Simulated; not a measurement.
# Te2Cu, r2SCAN: a self-consistent calculation at fixed positions

Program: an electronic-structure code (development build), plane waves with its own PAW datasets. The cell is a known structure type with other elements put in, then strained and with its atoms displaced. It was generated, and needn't be a real material.

## Input

Lengths are in Å, energies in eV and positions fractional. Keys for the starting density, mixing and convergence are left out.

```yaml
crystal:
  lattice:
    - [1.917275, 3.378274, 0.025255]
    - [-1.89734, 3.366765, -0.024318]
    - [0.067951, 0.000741, 5.326923]
  atoms:
    - { symbol: Te, position: [0.326385, 0.363229, 0.729967] }
    - { symbol: Te, position: [0.767016, 0.600602, 0.210762] }
    - { symbol: Cu, position: [0.034888, 0.979738, 0.988827] }
kpoints:
  mp_grid: { grid: [5, 5, 4], shift: [0.5, 0.0, 0.0] }
magnetization:
  spin_polarized: false
scf:
  occupations: { method: fermi_dirac }
  lower_state_search: "off"
hamiltonian:
  pseudopotentials: { kind: paw }
  xc: r2scan
basis:
  ecutwfc: 500
```

## Result

- Free energy: -20620.3393 eV per cell, -6873.4464 eV per atom (its zero depends on the PAW datasets)
- Energy extrapolated to zero smearing: -20620.3143 eV per cell
- Valence electrons: 51
- k-points at the start of the run: 51
- Spin: not polarised

Electrons near each atom are the smooth valence density's integral over a sphere (radii in Å: Te 1.40, Cu 1.40). The spheres may overlap, only waves up to 11 Å⁻¹ are summed, and the values aren't ionic charges.

| Atom | Electrons |
|---|---|
| Te 1 | 14.12 |
| Te 2 | 14.19 |
| Cu 3 | 19.03 |

Long-wave Fourier components of the smooth valence density, as the integral over the cell of the density times exp(-iG·r), in electrons:

| h k l | d, Å | Re | Im |
|---|---|---|---|
| 0 0 1 | 5.326 | 18.8 | 1.50 |
| 1 1 0 | 3.373 | 4.51 | 0.54 |
| 1 0 0 | 3.328 | 11.3 | -2.22 |
| 0 1 0 | 3.311 | 0.29 | 0.24 |
| 1 0 1 | 2.852 | 31.3 | -3.97 |
| 1 1 1 | 2.849 | -1.48 | -0.41 |
| 1 1 -1 | 2.849 | 27.6 | -7.48 |
| 0 1 -1 | 2.841 | 1.36 | 1.74 |
| 1 0 -1 | 2.794 | -2.00 | 4.05 |
| 0 1 1 | 2.784 | 24.4 | 6.02 |
| 0 0 2 | 2.663 | -1.92 | -4.15 |
| 1 0 2 | 2.103 | 15.7 | -0.63 |
| 0 1 -2 | 2.098 | 19.7 | -2.25 |
| 1 1 2 | 2.090 | 17.0 | 1.60 |

This state isn't known to be the ground state.
